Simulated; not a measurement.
# Ga2CaAl2, LDA with spin-orbit coupling: a self-consistent calculation at fixed positions

Program: an electronic-structure code (development build), plane waves with its own PAW datasets. The cell matches entry 8104451 of the Crystallography Open Database, at 0.975 times its volume per atom.

## Input

Lengths are in Å, energies in eV and positions fractional. Keys for the starting density, mixing and convergence are left out.

```yaml
crystal:
  lattice:
    - [0.0, 4.24245, 0.0]
    - [4.24245, 0.0, 0.0]
    - [2.121225, 2.121225, -5.461733]
  atoms:
    - { symbol: Ga, position: [0.38767, 0.38767, 0.22466] }
    - { symbol: Ga, position: [0.61233, 0.61233, 0.77534] }
    - { symbol: Ca, position: [0.0, 0.0, 0.0] }
    - { symbol: Al, position: [0.75, 0.25, 0.5] }
    - { symbol: Al, position: [0.25, 0.75, 0.5] }
kpoints:
  mp_grid: { grid: [5, 5, 4], shift: [0.0, 0.0, 0.5] }
magnetization:
  noncollinear: true
  spin_orbit: true
scf:
  occupations: { method: fermi_dirac, width: 0.0149 }
hamiltonian:
  pseudopotentials: { kind: paw_fr }
  xc: lda
basis:
  ecutwfc: 420
```

## Result

- Free energy: -10214.5119 eV per cell, -2042.9024 eV per atom (its zero depends on the PAW datasets)
- Energy extrapolated to zero smearing: -10214.5112 eV per cell
- Valence electrons: 42
- k-points at the start of the run: 30
- Spin: spinor wavefunctions, with every site's spin moment under 0.01 μB

Electrons near each atom are the smooth valence density's integral over a sphere (radii in Å: Ga 1.40, Ca 1.40, Al 1.40). The spheres may overlap, only waves up to 11 Å⁻¹ are summed, and the values aren't ionic charges.

| Atom | Electrons |
|---|---|
| Ga 1 | 12.32 |
| Ga 2 | 12.32 |
| Ca 3 | 8.50 |
| Al 4 | 2.14 |
| Al 5 | 2.14 |

Long-wave Fourier components of the smooth valence density, as its integral over the cell times exp(-iG·r), in electrons:

| h k l | d, Å | Re | Im |
|---|---|---|---|
| 0 0 1 | 5.462 | 7.95 | 0.00 |
| 0 1 0 | 3.955 | -9.02 | 0.00 |
| 0 1 1 | 3.955 | -9.02 | 0.00 |
| 1 0 0 | 3.955 | -9.02 | 0.00 |
| 1 0 1 | 3.955 | -9.02 | 0.00 |
| 1 1 1 | 3.000 | 22.8 | 0.00 |
| 1 -1 0 | 3.000 | 22.8 | 0.00 |
| 0 1 2 | 2.763 | 14.3 | 0.00 |
| 0 1 -1 | 2.763 | 14.3 | 0.00 |
| 1 0 2 | 2.763 | 14.3 | 0.00 |
| 1 0 -1 | 2.763 | 14.3 | 0.00 |
| 0 0 2 | 2.731 | -10.7 | 0.00 |
| 1 1 0 | 2.629 | 8.04 | 0.00 |
| 1 1 2 | 2.629 | 8.05 | 0.00 |

This state isn't known to be the ground state.
